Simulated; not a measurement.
# Mn4Ge4Er4, r2SCAN: a self-consistent calculation at fixed positions

Program: an electronic-structure code (development build), plane waves with its own PAW datasets. The cell is a known structure type with other elements put in, at an estimated volume. It was generated, and needn't be a real material.

## Input

Lengths are in Å, energies in eV and positions fractional. Keys for the starting density, mixing and convergence are left out.

```yaml
crystal:
  lattice:
    - [6.958706, 0.0, 0.0]
    - [0.0, 4.063384, 0.0]
    - [0.0, 0.0, 8.049294]
  atoms:
    - { symbol: Mn, position: [0.134, 0.25, 0.069] }
    - { symbol: Mn, position: [0.366, 0.75, 0.569] }
    - { symbol: Mn, position: [0.634, 0.25, 0.431] }
    - { symbol: Mn, position: [0.866, 0.75, 0.931] }
    - { symbol: Ge, position: [0.262, 0.25, 0.381] }
    - { symbol: Ge, position: [0.238, 0.75, 0.881] }
    - { symbol: Ge, position: [0.762, 0.25, 0.119] }
    - { symbol: Ge, position: [0.738, 0.75, 0.619] }
    - { symbol: Er, position: [0.033, 0.25, 0.681] }
    - { symbol: Er, position: [0.467, 0.75, 0.181] }
    - { symbol: Er, position: [0.533, 0.25, 0.819] }
    - { symbol: Er, position: [0.967, 0.75, 0.319] }
kpoints:
  mp_grid: { grid: [3, 5, 3], shift: [0.5, 0.0, 0.5] }
magnetization:
  spin_polarized: false
scf:
  occupations: { method: fermi_dirac }
  lower_state_search: standard
hamiltonian:
  pseudopotentials: { kind: paw }
  xc: r2scan
basis:
  ecutwfc: 500
```

## Result

- Free energy: -81214.4511 eV per cell, -6767.8709 eV per atom (its zero depends on the PAW datasets)
- Energy extrapolated to zero smearing: -81213.5198 eV per cell
- Valence electrons: 204
- k-points at the start of the run: 12
- Spin: not polarised

Electrons near each atom are the smooth valence density's integral over a sphere (radii in Å: Mn 1.40, Ge 1.40, Er 1.40). The spheres may overlap, only waves up to 11 Å⁻¹ are summed, and the values aren't ionic charges.

| Atom | Electrons |
|---|---|
| Mn 1 | 14.36 |
| Mn 2 | 14.36 |
| Mn 3 | 14.36 |
| Mn 4 | 14.36 |
| Ge 5 | 13.15 |
| Ge 6 | 13.15 |
| Ge 7 | 13.15 |
| Ge 8 | 13.15 |
| Er 9 | 20.00 |
| Er 10 | 20.00 |
| Er 11 | 20.00 |
| Er 12 | 20.00 |

Long-wave Fourier components of the smooth valence density, as its integral over the cell times exp(-iG·r), in electrons:

| h k l | d, Å | Re | Im |
|---|---|---|---|
| 1 0 1 | 5.264 | 3.68 | 0.00 |
| 1 0 -1 | 5.264 | 3.68 | 0.00 |
| 0 0 2 | 4.025 | -9.34 | 0.00 |
| 0 1 1 | 3.627 | 10.1 | 0.00 |
| 0 1 -1 | 3.627 | -10.1 | 0.00 |
| 1 0 2 | 3.484 | 6.11 | 0.00 |
| 1 0 -2 | 3.484 | -6.11 | 0.00 |
| 2 0 0 | 3.479 | 11.2 | 0.00 |
| 1 1 1 | 3.217 | 5.36 | 0.00 |
| 1 1 -1 | 3.217 | 5.36 | 0.00 |
| 1 -1 1 | 3.217 | -5.36 | 0.00 |
| 1 -1 -1 | 3.217 | -5.36 | 0.00 |
| 2 0 1 | 3.194 | 8.23 | 0.00 |
| 2 0 -1 | 3.194 | -8.23 | 0.00 |

This state isn't known to be the ground state.
